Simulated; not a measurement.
# Li4S8, r2SCAN: a self-consistent calculation at fixed positions

Program: an electronic-structure code (development build), plane waves with its own PAW datasets. The cell is a slab in vacuum. It was generated, and needn't be a real material.

## Input

Lengths are in Å, energies in eV and positions fractional. Keys for the starting density, mixing and convergence are left out.

```yaml
crystal:
  lattice:
    - [7.219819, 0.0, 0.0]
    - [-0.02513, -5.584075, 0.0]
    - [0.0, 0.0, 20.95858253]
  atoms:
    - { symbol: Li, position: [0.022167, 0.982768, 0.56177027] }
    - { symbol: Li, position: [0.501154, 0.997752, 0.43729599] }
    - { symbol: Li, position: [0.993877, 0.494631, 0.43830994] }
    - { symbol: Li, position: [0.518105, 0.481281, 0.56192315] }
    - { symbol: S, position: [0.41058, 0.089956, 0.59116875] }
    - { symbol: S, position: [0.914191, 0.882211, 0.40556178] }
    - { symbol: S, position: [0.603775, 0.386821, 0.46101866] }
    - { symbol: S, position: [0.10942, 0.611397, 0.53463484] }
    - { symbol: S, position: [0.595812, 0.885326, 0.53320338] }
    - { symbol: S, position: [0.100299, 0.112018, 0.46563801] }
    - { symbol: S, position: [0.408397, 0.620564, 0.41008995] }
    - { symbol: S, position: [0.913315, 0.380983, 0.59443822] }
kpoints:
  mp_grid: { grid: [3, 3, 1], shift: [0.0, 0.0, 0.0] }
magnetization:
  spin_polarized: false
scf:
  occupations: { method: fermi_dirac }
  lower_state_search: "off"
hamiltonian:
  pseudopotentials: { kind: paw }
  xc: r2scan
efield:
  axis: 3
  dipole_correction: true
basis:
  ecutwfc: 500
```

## Result

- Free energy: -8069.9322 eV per cell, -672.4944 eV per atom (its zero depends on the PAW datasets)
- Energy extrapolated to zero smearing: -8069.7192 eV per cell
- Valence electrons: 60
- k-points at the start of the run: 5
- Spin: not polarised

Electrons near each atom are the smooth valence density's integral over a sphere (radii in Å: Li 1.40, S 1.32). The spheres may overlap, only waves up to 11 Å⁻¹ are summed, and the values aren't ionic charges.

| Atom | Electrons |
|---|---|
| Li 1 | 3.02 |
| Li 2 | 3.04 |
| Li 3 | 2.94 |
| Li 4 | 2.87 |
| S 5 | 5.18 |
| S 6 | 5.10 |
| S 7 | 5.23 |
| S 8 | 5.18 |
| S 9 | 5.25 |
| S 10 | 5.19 |
| S 11 | 5.13 |
| S 12 | 5.07 |

Long-wave Fourier components of the smooth valence density, as its integral over the cell times exp(-iG·r), in electrons:

| h k l | d, Å | Re | Im |
|---|---|---|---|
| 0 0 1 | 20.959 | -53.6 | -0.17 |
| 0 0 2 | 10.479 | 37.1 | 0.34 |
| 1 0 0 | 7.220 | -0.02 | -0.45 |
| 0 0 3 | 6.986 | -16.8 | -0.45 |
| 1 0 1 | 6.826 | 0.40 | 0.53 |
| 1 0 -1 | 6.826 | -0.13 | 0.44 |
| 1 0 2 | 5.945 | -0.85 | -0.66 |
| 1 0 -2 | 5.945 | 0.08 | -0.46 |
| 0 1 0 | 5.584 | 0.52 | 0.64 |
| 0 1 1 | 5.396 | 3.47 | -0.43 |
| 0 1 -1 | 5.396 | -4.34 | -0.68 |
| 0 0 4 | 5.240 | -0.60 | 0.49 |
| 1 0 3 | 5.021 | 1.09 | 0.71 |
| 1 0 -3 | 5.021 | -0.03 | 0.43 |

This state isn't known to be the ground state.
